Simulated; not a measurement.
# Rb2Se2Au2, r2SCAN: a self-consistent calculation at fixed positions

Program: an electronic-structure code (development build), plane waves with its own PAW datasets. The cell is a known structure type with other elements put in, at an estimated volume. It was generated, and needn't be a real material.

## Input

Lengths are in Å, energies in eV and positions fractional. Keys for the starting density, mixing and convergence are left out.

```yaml
crystal:
  lattice:
    - [4.538302, 0.0, 0.0]
    - [-2.269151, 3.930286, 0.0]
    - [0.0, 0.0, 10.059583]
  atoms:
    - { symbol: Rb, position: [0.0, 0.0, 0.0] }
    - { symbol: Rb, position: [0.0, 0.0, 0.5] }
    - { symbol: Se, position: [0.3333, 0.6667, 0.75] }
    - { symbol: Se, position: [0.6666, 0.3333, 0.25] }
    - { symbol: Au, position: [0.3333, 0.6667, 0.25] }
    - { symbol: Au, position: [0.6666, 0.3333, 0.75] }
kpoints:
  mp_grid: { grid: [5, 5, 2], shift: [0.0, 0.0, 0.0] }
magnetization:
  spin_polarized: false
scf:
  occupations: { method: fermi_dirac, width: 0.0435 }
  lower_state_search: "off"
hamiltonian:
  pseudopotentials: { kind: paw }
  xc: r2scan
basis:
  ecutwfc: 500
```

## Result

- Free energy: -43843.8427 eV per cell, -7307.3071 eV per atom (its zero depends on the PAW datasets)
- Energy extrapolated to zero smearing: -43843.8384 eV per cell
- Valence electrons: 88
- k-points at the start of the run: 18
- Spin: not polarised

Electrons near each atom are the smooth valence density's integral over a sphere (radii in Å: Rb 1.40, Se 1.40, Au 1.40). The spheres may overlap, only waves up to 11 Å⁻¹ are summed, and the values aren't ionic charges.

| Atom | Electrons |
|---|---|
| Rb 1 | 7.45 |
| Rb 2 | 7.45 |
| Se 3 | 15.02 |
| Se 4 | 15.02 |
| Au 5 | 17.84 |
| Au 6 | 17.84 |

Long-wave Fourier components of the smooth valence density, as the integral over the cell of the density times exp(-iG·r), in electrons:

| h k l | d, Å | Re | Im |
|---|---|---|---|
| 0 0 2 | 5.030 | -46.3 | 0.00 |
| 0 1 0 | 3.930 | -15.8 | 0.00 |
| 1 0 0 | 3.930 | -15.8 | -0.01 |
| 1 -1 0 | 3.930 | -15.8 | -0.01 |
| 0 1 1 | 3.661 | 2.43 | 0.00 |
| 0 1 -1 | 3.661 | -2.43 | 0.00 |
| 1 0 1 | 3.661 | -2.43 | 0.00 |
| 1 0 -1 | 3.661 | 2.43 | 0.00 |
| 1 -1 1 | 3.661 | 2.43 | 0.00 |
| 1 -1 -1 | 3.661 | -2.43 | 0.00 |
| 0 1 2 | 3.097 | 31.8 | 0.00 |
| 0 1 -2 | 3.097 | 31.8 | 0.00 |
| 1 0 2 | 3.097 | 31.8 | 0.01 |
| 1 0 -2 | 3.097 | 31.8 | 0.01 |

This state isn't known to be the ground state.
